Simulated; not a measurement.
# Er3Ge2NiAl3, PBE: a self-consistent calculation at fixed positions

Program: an electronic-structure code (development build), plane waves with its own PAW datasets. The cell matches entry 2207685 of the Crystallography Open Database, at 1.042 times its volume per atom.

## Input

Lengths are in Å, energies in eV and positions fractional. Keys for the starting density, mixing and convergence are left out.

```yaml
crystal:
  lattice:
    - [6.930932, 0.0, 0.0]
    - [-3.465466, 6.002364, 0.0]
    - [0.0, 0.0, 4.205604]
  atoms:
    - { symbol: Er, position: [0.0, 0.40859, 0.5] }
    - { symbol: Er, position: [0.40859, 0.0, 0.5] }
    - { symbol: Er, position: [0.59141, 0.59141, 0.5] }
    - { symbol: Ge, position: [0.6667, 0.3333, 0.0] }
    - { symbol: Ge, position: [0.3333, 0.6667, 0.0] }
    - { symbol: Ni, position: [0.0, 0.0, 0.5] }
    - { symbol: Al, position: [0.7666, 0.0, 0.0] }
    - { symbol: Al, position: [0.2334, 0.2334, 0.0] }
    - { symbol: Al, position: [1.0, 0.7666, 0.0] }
kpoints:
  mp_grid: { grid: [3, 3, 4], shift: [0.0, 0.0, 0.0] }
magnetization:
  spin_polarized: false
scf:
  occupations: { method: fermi_dirac }
  lower_state_search: "off"
hamiltonian:
  pseudopotentials: { kind: paw }
  xc: pbe
basis:
  ecutwfc: 420
```

## Result

- Free energy: -52306.5569 eV per cell, -5811.8397 eV per atom (its zero depends on the PAW datasets)
- Energy extrapolated to zero smearing: -52305.7168 eV per cell
- Valence electrons: 121
- k-points at the start of the run: 12
- Spin: not polarised

Electrons near each atom are the smooth valence density's integral over a sphere (radii in Å: Er 1.40, Ge 1.40, Ni 1.38, Al 1.40). The spheres may overlap, only waves up to 11 Å⁻¹ are summed, and the values aren't ionic charges.

| Atom | Electrons |
|---|---|
| Er 1 | 20.04 |
| Er 2 | 20.04 |
| Er 3 | 20.04 |
| Ge 4 | 13.09 |
| Ge 5 | 13.09 |
| Ni 6 | 17.64 |
| Al 7 | 2.15 |
| Al 8 | 2.15 |
| Al 9 | 2.15 |

Long-wave Fourier components of the smooth valence density, as its integral over the cell times exp(-iG·r), in electrons:

| h k l | d, Å | Re | Im |
|---|---|---|---|
| 0 1 0 | 6.002 | -6.60 | 0.00 |
| 1 0 0 | 6.002 | -6.60 | 0.00 |
| 1 -1 0 | 6.002 | -6.61 | 0.00 |
| 0 0 1 | 4.206 | -41.0 | 0.00 |
| 1 1 0 | 3.466 | 14.9 | -30.2 |
| 2 -1 0 | 3.466 | 14.9 | 30.2 |
| 1 -2 0 | 3.466 | 14.9 | -30.2 |
| 1 0 1 | 3.444 | -13.2 | 0.00 |
| 1 0 -1 | 3.444 | -13.2 | 0.00 |
| 0 1 1 | 3.444 | -13.2 | 0.00 |
| 0 1 -1 | 3.444 | -13.2 | 0.00 |
| 1 -1 1 | 3.444 | -13.2 | 0.00 |
| 1 -1 -1 | 3.444 | -13.2 | 0.00 |
| 0 2 0 | 3.001 | 29.8 | 0.00 |

This state isn't known to be the ground state.
